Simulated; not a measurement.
# Eu2CoH6, PBE: a self-consistent calculation at fixed positions

Program: an electronic-structure code (development build), plane waves with its own PAW datasets. The cell is a known structure type with other elements put in, at an estimated volume. It was generated, and needn't be a real material.

## Input

Lengths are in Å, energies in eV and positions fractional. Keys for the starting density, mixing and convergence are left out.

```yaml
crystal:
  lattice:
    - [5.4888833, 0.0, 0.0]
    - [-2.74444165, 4.75351603, 0.0]
    - [0.0, 0.0, 4.08746553]
  atoms:
    - { symbol: Eu, position: [0.3333, 0.6667, 0.2641] }
    - { symbol: Eu, position: [0.6667, 0.3333, 0.7359] }
    - { symbol: Co, position: [0.0, 0.0, 0.0] }
    - { symbol: H, position: [0.8221, 0.1779, 0.243] }
    - { symbol: H, position: [0.8221, 0.6442, 0.243] }
    - { symbol: H, position: [0.3558, 0.1779, 0.243] }
    - { symbol: H, position: [0.1779, 0.8221, 0.757] }
    - { symbol: H, position: [0.6442, 0.8221, 0.757] }
    - { symbol: H, position: [0.1779, 0.3558, 0.757] }
kpoints:
  mp_grid: { grid: [4, 4, 5], shift: [0.0, 0.0, 0.5] }
magnetization:
  spin_polarized: true
scf:
  occupations: { method: fermi_dirac, width: 0.1149 }
hamiltonian:
  pseudopotentials: { kind: paw }
  xc: pbe
basis:
  ecutwfc: 420
```

## Result

- Free energy: -22757.1117 eV per cell, -2528.5680 eV per atom (its zero depends on the PAW datasets)
- Energy extrapolated to zero smearing: -22756.9853 eV per cell
- Valence electrons: 57
- k-points at the start of the run: 27
- Spin: collinear
- Total spin moment of the cell: about 15.4 μB

Electrons near each atom are the smooth valence density's integral over a sphere (radii in Å: Eu 1.40, Co 1.39, H 0.66). The spheres may overlap, only waves up to 11 Å⁻¹ are summed, and the values aren't ionic charges. The spin moments are the program's own, from other spheres that don't overlap.

| Atom | Electrons | Spin moment, μB |
|---|---|---|
| Eu 1 | 14.72 | 6.52 |
| Eu 2 | 14.72 | 6.52 |
| Co 3 | 16.25 | 1.60 |
| H 4 | 0.62 | -0.02 |
| H 5 | 0.62 | -0.02 |
| H 6 | 0.62 | -0.02 |
| H 7 | 0.62 | -0.02 |
| H 8 | 0.62 | -0.02 |
| H 9 | 0.62 | -0.02 |

Long-wave Fourier components of the smooth valence density, as its integral over the cell times exp(-iG·r), in electrons:

| h k l | d, Å | Re | Im |
|---|---|---|---|
| 0 1 0 | 4.753 | 2.33 | 0.00 |
| 1 0 0 | 4.753 | 2.33 | 0.00 |
| 1 -1 0 | 4.753 | 2.32 | 0.00 |
| 0 0 1 | 4.088 | 12.3 | 0.00 |
| 0 1 1 | 3.099 | 29.3 | 0.00 |
| 0 1 -1 | 3.099 | -2.07 | 0.00 |
| 1 0 1 | 3.099 | -2.07 | 0.00 |
| 1 0 -1 | 3.099 | 29.3 | 0.00 |
| 1 -1 1 | 3.099 | 29.3 | 0.00 |
| 1 -1 -1 | 3.099 | -2.06 | 0.00 |
| 1 1 0 | 2.744 | 28.5 | 0.00 |
| 2 -1 0 | 2.744 | 28.5 | 0.00 |
| 1 -2 0 | 2.744 | 28.5 | 0.00 |
| 0 2 0 | 2.377 | 1.47 | 0.00 |

This state isn't known to be the ground state.
